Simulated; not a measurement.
# Cs2Ag2Sb2, a composed functional: a self-consistent calculation at fixed positions

Program: an electronic-structure code (development build), plane waves with its own PAW datasets. The cell is a known structure type with other elements put in, then strained and with its atoms displaced. It was generated, and needn't be a real material.

## Input

Lengths are in Å, energies in eV and positions fractional. Keys for the starting density, mixing and convergence are left out.

```yaml
crystal:
  lattice:
    - [6.233602, -0.03351, 0.001733]
    - [-0.028741, 5.210204, 0.10571]
    - [0.002001, 0.142323, 6.887812]
  atoms:
    - { symbol: Cs, position: [0.26629, 0.505516, 0.701406] }
    - { symbol: Cs, position: [0.774129, 0.501508, 0.299166] }
    - { symbol: Ag, position: [0.99807, 0.000198, 0.998769] }
    - { symbol: Ag, position: [0.475301, 0.001245, 0.995673] }
    - { symbol: Sb, position: [0.257829, 0.989783, 0.291704] }
    - { symbol: Sb, position: [0.750806, 0.003961, 0.709696] }
kpoints:
  mp_grid: { grid: [3, 4, 3], shift: [0.0, 0.5, 0.0] }
magnetization:
  spin_polarized: false
scf:
  occupations: { method: fermi_dirac }
  lower_state_search: "off"
hamiltonian:
  pseudopotentials: { kind: paw }
  xc: { exchange: { pbe: 0.29, rpbe: 0.71 }, correlation: pbe }
basis:
  ecutwfc: 420
```

## Result

- Free energy: -39528.9545 eV per cell, -6588.1591 eV per atom (its zero depends on the PAW datasets)
- Energy extrapolated to zero smearing: -39528.8807 eV per cell
- Valence electrons: 86
- k-points at the start of the run: 18
- Spin: not polarised

Electrons near each atom are the smooth valence density's integral over a sphere (radii in Å: Cs 1.40, Ag 1.40, Sb 1.40). The spheres may overlap, only waves up to 11 Å⁻¹ are summed, and the values aren't ionic charges.

| Atom | Electrons |
|---|---|
| Cs 1 | 6.71 |
| Cs 2 | 6.71 |
| Ag 3 | 18.19 |
| Ag 4 | 18.22 |
| Sb 5 | 13.20 |
| Sb 6 | 13.16 |

Long-wave Fourier components of the smooth valence density, as its integral over the cell times exp(-iG·r), in electrons:

| h k l | d, Å | Re | Im |
|---|---|---|---|
| 0 0 1 | 6.883 | 23.8 | 0.66 |
| 1 0 0 | 6.233 | -0.04 | -2.47 |
| 0 1 0 | 5.207 | 45.6 | 0.60 |
| 1 0 1 | 4.622 | -12.1 | -3.15 |
| 1 0 -1 | 4.618 | 12.6 | -1.17 |
| 0 1 1 | 4.237 | 28.6 | 0.26 |
| 0 1 -1 | 4.073 | 26.4 | -0.89 |
| 1 -1 0 | 4.018 | -1.60 | -2.12 |
| 1 1 0 | 3.975 | 0.55 | -2.01 |
| 1 -1 -1 | 3.518 | 27.3 | -3.43 |
| 1 1 1 | 3.491 | -26.4 | -0.82 |
| 0 0 2 | 3.442 | 4.13 | 1.13 |
| 1 -1 1 | 3.424 | -25.4 | -0.60 |
| 1 1 -1 | 3.396 | 25.9 | -2.70 |

This state isn't known to be the ground state.
